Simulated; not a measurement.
# Rb2F8Au2, PBE: a self-consistent calculation at fixed positions

Program: an electronic-structure code (development build), plane waves with its own PAW datasets. The cell is strained, with displaced atoms. It was generated, and needn't be a real material.

## Input

Lengths are in Å, energies in eV and positions fractional. Keys for the starting density, mixing and convergence are left out.

```yaml
crystal:
  lattice:
    - [0.179172, 6.348847, 0.005075]
    - [6.47402, 0.179172, 0.017826]
    - [3.309505, 3.259144, -5.792777]
  atoms:
    - { symbol: Rb, position: [0.23631, 0.210067, 0.490681] }
    - { symbol: Rb, position: [0.710964, 0.759741, 0.528992] }
    - { symbol: F, position: [0.75087, 0.305053, 0.77146] }
    - { symbol: F, position: [0.298071, 0.427357, 0.796933] }
    - { symbol: F, position: [0.440613, 0.962163, 0.748387] }
    - { symbol: F, position: [0.977248, 0.808328, 0.744873] }
    - { symbol: F, position: [0.78509, 0.572483, 0.210004] }
    - { symbol: F, position: [0.186393, 0.728007, 0.262557] }
    - { symbol: F, position: [0.031913, 0.162825, 0.290388] }
    - { symbol: F, position: [0.536169, 0.025476, 0.251136] }
    - { symbol: Au, position: [0.529202, 0.992663, 0.991499] }
    - { symbol: Au, position: [0.022079, 0.492511, 0.945353] }
kpoints:
  mp_grid: { grid: [3, 3, 3], shift: [0.0, 0.5, 0.5] }
magnetization:
  spin_polarized: false
scf:
  occupations: { method: fermi_dirac }
  lower_state_search: "off"
hamiltonian:
  pseudopotentials: { kind: paw }
  xc: pbe
basis:
  ecutwfc: 420
```

## Result

- Free energy: -39295.0452 eV per cell, -3274.5871 eV per atom (its zero depends on the PAW datasets)
- Energy extrapolated to zero smearing: -39295.0332 eV per cell
- Valence electrons: 112
- k-points at the start of the run: 14
- Spin: not polarised

Electrons near each atom are the smooth valence density's integral over a sphere (radii in Å: Rb 1.40, F 0.96, Au 1.40). The spheres may overlap, only waves up to 11 Å⁻¹ are summed, and the values aren't ionic charges.

| Atom | Electrons |
|---|---|
| Rb 1 | 7.51 |
| Rb 2 | 7.50 |
| F 3 | 6.63 |
| F 4 | 6.81 |
| F 5 | 6.60 |
| F 6 | 6.64 |
| F 7 | 6.59 |
| F 8 | 6.55 |
| F 9 | 6.57 |
| F 10 | 6.62 |
| Au 11 | 17.55 |
| Au 12 | 18.07 |

Long-wave Fourier components of the smooth valence density, as its integral over the cell times exp(-iG·r), in electrons:

| h k l | d, Å | Re | Im |
|---|---|---|---|
| 0 0 1 | 5.804 | 19.4 | 7.04 |
| 0 1 0 | 5.663 | 5.92 | 1.57 |
| 0 1 1 | 5.636 | -3.04 | -7.09 |
| 1 0 0 | 5.569 | 1.63 | -0.09 |
| 1 0 1 | 5.562 | -1.56 | 1.33 |
| 1 1 1 | 4.660 | -30.2 | 4.64 |
| 1 -1 0 | 4.406 | -28.4 | 0.21 |
| 1 1 0 | 3.643 | -37.2 | 1.56 |
| 1 1 2 | 3.624 | -35.3 | -5.22 |
| 1 -1 1 | 3.514 | -34.0 | 0.54 |
| 1 -1 -1 | 3.505 | -34.0 | 5.92 |
| 0 1 -1 | 3.329 | -7.12 | 5.34 |
| 0 1 2 | 3.312 | 8.23 | -8.28 |
| 1 0 -1 | 3.305 | -2.19 | 3.49 |

This state isn't known to be the ground state.
